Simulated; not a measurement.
# YV2O8K3, r2SCAN: a self-consistent calculation at fixed positions

Program: an electronic-structure code (development build), plane waves with its own PAW datasets. The cell matches entry 4331323 of the Crystallography Open Database, at 1.000 times its volume per atom.

## Input

Lengths are in Å, energies in eV and positions fractional. Keys for the starting density, mixing and convergence are left out.

```yaml
crystal:
  lattice:
    - [5.8889, 0.0, 0.0]
    - [-2.94445, 5.09994, 0.0]
    - [0.0, 0.0, 7.6295]
  atoms:
    - { symbol: "Y", position: [0.0, 0.0, 0.5] }
    - { symbol: V, position: [0.6667, 0.3333, 0.7485] }
    - { symbol: V, position: [0.3333, 0.6667, 0.2515] }
    - { symbol: O, position: [0.6667, 0.3333, 0.9587] }
    - { symbol: O, position: [0.3333, 0.6667, 0.0413] }
    - { symbol: O, position: [0.3504, 0.1752, 0.6735] }
    - { symbol: O, position: [0.8248, 0.1752, 0.6735] }
    - { symbol: O, position: [0.8248, 0.6496, 0.6735] }
    - { symbol: O, position: [0.1752, 0.3504, 0.3265] }
    - { symbol: O, position: [0.1752, 0.8248, 0.3265] }
    - { symbol: O, position: [0.6496, 0.8248, 0.3265] }
    - { symbol: K, position: [0.6667, 0.3333, 0.2931] }
    - { symbol: K, position: [0.3333, 0.6667, 0.7069] }
    - { symbol: K, position: [0.0, 0.0, 0.0] }
kpoints:
  mp_grid: { grid: [4, 4, 3], shift: [0.0, 0.0, 0.5] }
magnetization:
  spin_polarized: false
scf:
  occupations: { method: methfessel_paxton, width: 0.072 }
  lower_state_search: "off"
hamiltonian:
  pseudopotentials: { kind: paw }
  xc: r2scan
basis:
  ecutwfc: 500
```

## Result

- Free energy: -18888.1500 eV per cell, -1349.1536 eV per atom (its zero depends on the PAW datasets)
- Energy extrapolated to zero smearing: -18888.1500 eV per cell
- Valence electrons: 112
- k-points at the start of the run: 17
- Spin: not polarised

Electrons near each atom are the smooth valence density's integral over a sphere (radii in Å: Y 1.40, V 1.40, O 0.95, K 1.40). The spheres may overlap, only waves up to 11 Å⁻¹ are summed, and the values aren't ionic charges.

| Atom | Electrons |
|---|---|
| Y 1 | 9.06 |
| V 2 | 15.28 |
| V 3 | 15.28 |
| O 4 | 5.79 |
| O 5 | 5.79 |
| O 6 | 5.79 |
| O 7 | 5.79 |
| O 8 | 5.79 |
| O 9 | 5.79 |
| O 10 | 5.79 |
| O 11 | 5.79 |
| K 12 | 7.85 |
| K 13 | 7.85 |
| K 14 | 7.79 |

Long-wave Fourier components of the smooth valence density, as its integral over the cell times exp(-iG·r), in electrons:

| h k l | d, Å | Re | Im |
|---|---|---|---|
| 0 0 1 | 7.630 | -10.9 | 0.00 |
| 0 1 0 | 5.100 | -4.69 | 0.00 |
| 1 0 0 | 5.100 | -4.69 | 0.00 |
| 1 -1 0 | 5.100 | -4.71 | 0.00 |
| 0 1 1 | 4.240 | 12.4 | 0.00 |
| 0 1 -1 | 4.240 | -23.6 | 0.00 |
| 1 0 1 | 4.240 | -23.6 | 0.00 |
| 1 0 -1 | 4.240 | 12.4 | 0.00 |
| 1 -1 1 | 4.240 | 12.4 | 0.00 |
| 1 -1 -1 | 4.240 | -23.6 | 0.00 |
| 0 0 2 | 3.815 | -25.3 | 0.00 |
| 1 0 2 | 3.055 | 16.5 | 0.00 |
| 1 0 -2 | 3.055 | 18.3 | 0.00 |
| 0 1 2 | 3.055 | 18.3 | 0.00 |

This state isn't known to be the ground state.
